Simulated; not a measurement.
# Ba2YbHgO6, PBE: a self-consistent calculation at fixed positions

Program: an electronic-structure code (development build), plane waves with its own PAW datasets. The cell is a known structure type with other elements put in, then strained and with its atoms displaced. It was generated, and needn't be a real material.

## Input

Lengths are in Å, energies in eV and positions fractional. Keys for the starting density, mixing and convergence are left out.

```yaml
crystal:
  lattice:
    - [-0.058468, 4.446548, 4.389907]
    - [4.248717, 0.065532, 4.265907]
    - [4.314943, 4.388774, -0.000693]
  atoms:
    - { symbol: Ba, position: [0.243553, 0.231969, 0.257233] }
    - { symbol: Ba, position: [0.738381, 0.759483, 0.76199] }
    - { symbol: Yb, position: [0.494186, 0.506379, 0.497636] }
    - { symbol: Hg, position: [0.987009, 0.991659, 0.001513] }
    - { symbol: O, position: [0.758973, 0.269661, 0.236769] }
    - { symbol: O, position: [0.242719, 0.763924, 0.248815] }
    - { symbol: O, position: [0.255758, 0.754, 0.746961] }
    - { symbol: O, position: [0.755834, 0.248731, 0.745791] }
    - { symbol: O, position: [0.249838, 0.246929, 0.755945] }
    - { symbol: O, position: [0.743692, 0.772533, 0.229455] }
kpoints:
  mp_grid: { grid: [4, 4, 4], shift: [0.5, 0.5, 0.5] }
magnetization:
  spin_polarized: false
scf:
  occupations: { method: fermi_dirac }
  lower_state_search: "off"
hamiltonian:
  pseudopotentials: { kind: paw }
  xc: pbe
basis:
  ecutwfc: 420
```

## Result

- Free energy: -42914.9185 eV per cell, -4291.4918 eV per atom (its zero depends on the PAW datasets)
- Energy extrapolated to zero smearing: -42914.8092 eV per cell
- Valence electrons: 100
- k-points at the start of the run: 32
- Spin: not polarised

Electrons near each atom are the smooth valence density's integral over a sphere (radii in Å: Ba 1.40, Yb 1.40, Hg 1.40, O 0.95). The spheres may overlap, only waves up to 11 Å⁻¹ are summed, and the values aren't ionic charges.

| Atom | Electrons |
|---|---|
| Ba 1 | 7.32 |
| Ba 2 | 7.32 |
| Yb 3 | 22.33 |
| Hg 4 | 18.78 |
| O 5 | 5.55 |
| O 6 | 5.55 |
| O 7 | 5.58 |
| O 8 | 5.56 |
| O 9 | 5.54 |
| O 10 | 5.61 |

Long-wave Fourier components of the smooth valence density, as its integral over the cell times exp(-iG·r), in electrons:

| h k l | d, Å | Re | Im |
|---|---|---|---|
| 1 0 0 | 5.105 | -3.80 | 0.56 |
| 0 0 1 | 5.016 | -2.53 | -0.40 |
| 1 1 1 | 5.013 | -5.86 | 1.77 |
| 0 1 0 | 4.914 | -1.94 | 1.63 |
| 1 0 1 | 4.384 | 34.0 | 2.69 |
| 1 1 0 | 4.326 | 34.0 | -0.18 |
| 0 1 1 | 4.310 | 34.1 | 0.39 |
| 2 1 1 | 3.123 | 27.1 | 2.82 |
| 1 0 -1 | 3.098 | 27.2 | 3.39 |
| 1 1 2 | 3.077 | 26.9 | 2.26 |
| 1 -1 0 | 3.070 | 26.9 | 1.93 |
| 0 1 -1 | 3.036 | 26.7 | 0.83 |
| 1 2 1 | 3.010 | 26.3 | 3.33 |
| 2 0 1 | 2.662 | -5.68 | 0.28 |

This state isn't known to be the ground state.
